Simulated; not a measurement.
# Cl4Mg2Al3P3, a composed functional: a self-consistent calculation at fixed positions

Program: an electronic-structure code (development build), plane waves with its own PAW datasets. The cell is a stack of two films. It was generated, and needn't be a real material.

## Input

Lengths are in Å, energies in eV and positions fractional. Keys for the starting density, mixing and convergence are left out.

```yaml
crystal:
  lattice:
    - [3.753036, -0.034518, -0.000891]
    - [1.846624, 3.30538, 0.115702]
    - [-0.005134, 0.772449, 21.250066]
  atoms:
    - { symbol: Cl, position: [0.927144, 0.588438, 0.198705] }
    - { symbol: Cl, position: [0.98583, 0.462952, 0.446401] }
    - { symbol: Cl, position: [0.665754, 0.174961, 0.082943] }
    - { symbol: Cl, position: [0.634164, 0.163047, 0.335004] }
    - { symbol: Mg, position: [0.316531, 0.806777, 0.116875] }
    - { symbol: Mg, position: [0.275519, 0.824638, 0.396472] }
    - { symbol: Al, position: [0.30222, 0.538244, 0.598897] }
    - { symbol: Al, position: [0.538686, 0.95926, 0.752092] }
    - { symbol: Al, position: [0.857019, 0.287992, 0.90978] }
    - { symbol: P, position: [0.517439, 0.919524, 0.63237] }
    - { symbol: P, position: [0.924428, 0.194118, 0.792034] }
    - { symbol: P, position: [0.27671, 0.560376, 0.953312] }
kpoints:
  mp_grid: { grid: [6, 5, 1], shift: [0.0, 0.0, 0.0] }
magnetization:
  spin_polarized: false
scf:
  occupations: { method: fermi_dirac }
  lower_state_search: "off"
hamiltonian:
  pseudopotentials: { kind: paw }
  xc: { exchange: { slater: 0.33, pbe: 0.67 }, correlation: pbesol }
basis:
  ecutwfc: 420
```

## Result

- Free energy: -11908.0355 eV per cell, -992.3363 eV per atom (its zero depends on the PAW datasets)
- Energy extrapolated to zero smearing: -11907.9916 eV per cell
- Valence electrons: 72
- k-points at the start of the run: 16
- Spin: not polarised

Electrons near each atom are the smooth valence density's integral over a sphere (radii in Å: Cl 1.28, Mg 1.40, Al 1.40, P 1.39). The spheres may overlap, only waves up to 11 Å⁻¹ are summed, and the values aren't ionic charges.

| Atom | Electrons |
|---|---|
| Cl 1 | 6.19 |
| Cl 2 | 6.29 |
| Cl 3 | 6.36 |
| Cl 4 | 6.23 |
| Mg 5 | 9.20 |
| Mg 6 | 9.11 |
| Al 7 | 2.37 |
| Al 8 | 2.32 |
| Al 9 | 2.25 |
| P 10 | 4.80 |
| P 11 | 4.72 |
| P 12 | 4.55 |

Long-wave Fourier components of the smooth valence density, as its integral over the cell times exp(-iG·r), in electrons:

| h k l | d, Å | Re | Im |
|---|---|---|---|
| 0 0 1 | 21.210 | 0.46 | -14.9 |
| 0 0 2 | 10.605 | 2.16 | 0.23 |
| 0 0 3 | 7.070 | -0.87 | -18.8 |
| 0 0 4 | 5.303 | -19.7 | 5.15 |
| 0 0 5 | 4.242 | 5.35 | 5.10 |
| 0 0 6 | 3.535 | -10.2 | 9.08 |
| 0 1 0 | 3.316 | 3.01 | 7.07 |
| 0 1 1 | 3.312 | 6.20 | -1.17 |
| 1 0 0 | 3.292 | -2.25 | -6.18 |
| 1 0 -1 | 3.270 | 1.22 | 0.54 |
| 0 1 -1 | 3.241 | -6.97 | -0.74 |
| 1 1 0 | 3.241 | 7.54 | -3.61 |
| 1 0 1 | 3.236 | -5.51 | 2.34 |
| 0 1 2 | 3.231 | 1.99 | 0.17 |

This state isn't known to be the ground state.
